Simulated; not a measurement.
# Ge4Fe4Dy2, PBE: a self-consistent calculation at fixed positions

Program: an electronic-structure code (development build), plane waves with its own PAW datasets. The cell is strained, with displaced atoms. It was generated, and needn't be a real material.

## Input

Lengths are in Å, energies in eV and positions fractional. Keys for the starting density, mixing and convergence are left out.

```yaml
crystal:
  lattice:
    - [-2.06472, 2.012355, 5.348301]
    - [4.011338, 0.025208, -0.054271]
    - [0.050417, 8.082766, 0.006464]
  atoms:
    - { symbol: Ge, position: [0.767238, 0.402875, 0.285836] }
    - { symbol: Ge, position: [0.748245, 0.389428, 0.827499] }
    - { symbol: Ge, position: [0.261459, 0.644825, 0.171915] }
    - { symbol: Ge, position: [0.224076, 0.63171, 0.69644] }
    - { symbol: Fe, position: [0.516921, 0.276274, 0.625596] }
    - { symbol: Fe, position: [0.482065, 0.208264, 0.14097] }
    - { symbol: Fe, position: [0.472774, 0.751643, 0.886301] }
    - { symbol: Fe, position: [0.491523, 0.724233, 0.361171] }
    - { symbol: Dy, position: [0.019003, 0.995826, 0.00906] }
    - { symbol: Dy, position: [0.999101, 0.960728, 0.49296] }
kpoints:
  mp_grid: { grid: [4, 5, 3], shift: [0.0, 0.0, 0.0] }
magnetization:
  spin_polarized: false
scf:
  occupations: { method: fermi_dirac }
  lower_state_search: "off"
hamiltonian:
  pseudopotentials: { kind: paw }
  xc: pbe
basis:
  ecutwfc: 420
```

## Result

- Free energy: -56307.9835 eV per cell, -5630.7984 eV per atom (its zero depends on the PAW datasets)
- Energy extrapolated to zero smearing: -56307.0312 eV per cell
- Valence electrons: 160
- k-points at the start of the run: 31
- Spin: not polarised

Electrons near each atom are the smooth valence density's integral over a sphere (radii in Å: Ge 1.40, Fe 1.40, Dy 1.40). The spheres may overlap, only waves up to 11 Å⁻¹ are summed, and the values aren't ionic charges.

| Atom | Electrons |
|---|---|
| Ge 1 | 13.28 |
| Ge 2 | 13.22 |
| Ge 3 | 13.65 |
| Ge 4 | 13.17 |
| Fe 5 | 15.59 |
| Fe 6 | 16.05 |
| Fe 7 | 15.88 |
| Fe 8 | 15.72 |
| Dy 9 | 17.94 |
| Dy 10 | 17.85 |

Long-wave Fourier components of the smooth valence density, as its integral over the cell times exp(-iG·r), in electrons:

| h k l | d, Å | Re | Im |
|---|---|---|---|
| 0 0 1 | 7.551 | 5.65 | -4.89 |
| 1 0 1 | 5.335 | -1.73 | -2.16 |
| 1 0 0 | 5.318 | -20.9 | -5.09 |
| 1 -1 0 | 3.786 | -4.69 | -9.17 |
| 1 0 2 | 3.780 | 3.30 | -3.29 |
| 0 0 2 | 3.775 | -4.45 | -2.55 |
| 1 0 -1 | 3.762 | -2.01 | -5.81 |
| 0 1 0 | 3.719 | -3.27 | 7.80 |
| 0 1 1 | 3.546 | 3.69 | -4.48 |
| 1 -1 1 | 3.539 | -5.68 | 0.48 |
| 1 -1 -1 | 3.248 | -6.82 | 5.20 |
| 0 1 -1 | 3.160 | 1.74 | 2.47 |
| 0 1 2 | 2.865 | 17.2 | 0.33 |
| 2 0 1 | 2.846 | 3.98 | 0.32 |

This state isn't known to be the ground state.
